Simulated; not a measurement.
# ClHg, PBE: a self-consistent calculation at fixed positions

Program: an electronic-structure code (development build), plane waves with its own PAW datasets. The system is an isolated atom, molecule or cluster in a periodic box.

## Input

Lengths are in Å, energies in eV and positions fractional. Keys for the starting density, mixing and convergence are left out.

```yaml
crystal:
  lattice:
    - [7.607791, 0.0, 0.0]
    - [0.0, 11.080029, 0.0]
    - [0.0, 0.0, 9.705723]
  atoms:
    - { symbol: Cl, position: [0.104532, 0.260307, 0.275894] }
    - { symbol: Hg, position: [0.393568, 0.42377, 0.312146] }
kpoints:
  mp_grid: { grid: [1, 1, 1], shift: [0.0, 0.0, 0.0] }
magnetization:
  spin_polarized: false
scf:
  occupations: { method: fermi_dirac }
  lower_state_search: "off"
hamiltonian:
  pseudopotentials: { kind: paw }
  xc: pbe
basis:
  ecutwfc: 420
```

## Result

- Free energy: -14892.1114 eV per cell, -7446.0557 eV per atom (its zero depends on the PAW datasets)
- Energy extrapolated to zero smearing: -14892.0273 eV per cell
- Valence electrons: 27
- k-points at the start of the run: 1
- Spin: not polarised

Electrons near each atom are the smooth valence density's integral over a sphere (radii in Å: Cl 1.28, Hg 1.40). The spheres may overlap, only waves up to 11 Å⁻¹ are summed, and the values aren't ionic charges.

| Atom | Electrons |
|---|---|
| Cl 1 | 5.98 |
| Hg 2 | 18.35 |

Long-wave Fourier components of the smooth valence density, as its integral over the cell times exp(-iG·r), in electrons:

| h k l | d, Å | Re | Im |
|---|---|---|---|
| 0 1 0 | 11.080 | -17.3 | -15.6 |
| 0 0 1 | 9.706 | -8.25 | -24.0 |
| 1 0 0 | 7.608 | -9.16 | -15.3 |
| 0 1 1 | 7.301 | -7.81 | 19.5 |
| 0 1 -1 | 7.301 | 20.2 | -11.1 |
| 1 1 0 | 6.272 | 3.11 | 11.4 |
| 1 -1 0 | 6.272 | 20.7 | 8.37 |
| 1 0 1 | 5.988 | -9.19 | 12.6 |
| 1 0 -1 | 5.988 | 18.0 | -3.24 |
| 0 2 0 | 5.540 | 4.05 | 14.7 |
| 1 1 1 | 5.268 | 7.92 | -7.75 |
| 1 1 -1 | 5.268 | -12.0 | -2.50 |
| 1 -1 1 | 5.268 | 0.76 | -20.4 |
| 1 -1 -1 | 5.268 | -14.3 | 16.4 |

This state isn't known to be the ground state.
